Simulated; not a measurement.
# Ba2Ti2O6, r2SCAN: a self-consistent calculation at fixed positions

Program: an electronic-structure code (development build), plane waves with its own PAW datasets. The cell matches entry 9014627 of the Crystallography Open Database, at 0.988 times its volume per atom.

## Input

Lengths are in Å, energies in eV and positions fractional. Keys for the starting density, mixing and convergence are left out.

```yaml
crystal:
  lattice:
    - [-3.96437887, -2.82394521, 2.83360568]
    - [0.0, 0.0, 5.66721136]
    - [-3.96437887, 2.82394521, 2.83360568]
  atoms:
    - { symbol: Ba, position: [0.0, 0.0, 0.0] }
    - { symbol: Ba, position: [0.5, 0.5, 0.5] }
    - { symbol: Ti, position: [0.25, 0.2643, 0.25] }
    - { symbol: Ti, position: [0.75, 0.7643, 0.75] }
    - { symbol: O, position: [0.0, 0.489, 0.0] }
    - { symbol: O, position: [0.5, 0.989, 0.5] }
    - { symbol: O, position: [0.4939, 0.49833, 0.0061] }
    - { symbol: O, position: [0.9939, 0.99833, 0.5061] }
    - { symbol: O, position: [0.0061, 0.49833, 0.4939] }
    - { symbol: O, position: [0.5061, 0.99833, 0.9939] }
kpoints:
  mp_grid: { grid: [4, 4, 4], shift: [0.5, 0.0, 0.5] }
magnetization:
  spin_polarized: false
scf:
  occupations: { method: fermi_dirac, width: 0.0114 }
hamiltonian:
  pseudopotentials: { kind: paw }
  xc: r2scan
basis:
  ecutwfc: 500
```

## Result

- Free energy: -20367.5952 eV per cell, -2036.7595 eV per atom (its zero depends on the PAW datasets)
- Energy extrapolated to zero smearing: -20367.5952 eV per cell
- Valence electrons: 80
- k-points at the start of the run: 17
- Spin: not polarised

Electrons near each atom are the smooth valence density's integral over a sphere (radii in Å: Ba 1.40, Ti 1.40, O 0.95). The spheres may overlap, only waves up to 11 Å⁻¹ are summed, and the values aren't ionic charges.

| Atom | Electrons |
|---|---|
| Ba 1 | 7.44 |
| Ba 2 | 7.44 |
| Ti 3 | 11.76 |
| Ti 4 | 11.76 |
| O 5 | 5.75 |
| O 6 | 5.75 |
| O 7 | 5.75 |
| O 8 | 5.75 |
| O 9 | 5.75 |
| O 10 | 5.75 |

Long-wave Fourier components of the smooth valence density, as its integral over the cell times exp(-iG·r), in electrons:

| h k l | d, Å | Re | Im |
|---|---|---|---|
| 0 1 1 | 4.000 | -17.0 | 1.65 |
| 1 1 0 | 4.000 | -17.0 | 1.65 |
| 1 0 1 | 3.964 | -17.0 | 0.00 |
| 1 2 1 | 2.834 | 10.7 | -1.67 |
| 1 0 -1 | 2.824 | 11.0 | 0.00 |
| 0 1 -1 | 2.816 | 10.8 | -2.53 |
| 1 1 2 | 2.816 | 10.8 | -2.53 |
| 1 -1 0 | 2.816 | 10.8 | 2.53 |
| 2 1 1 | 2.816 | 10.8 | -2.53 |
| 0 2 0 | 2.305 | 14.3 | 3.39 |
| 2 2 2 | 2.305 | 14.3 | 3.39 |
| 0 0 2 | 2.300 | 14.1 | 0.00 |
| 2 0 0 | 2.300 | 14.1 | 0.00 |
| 0 2 2 | 2.000 | 29.4 | -0.56 |

This state isn't known to be the ground state.
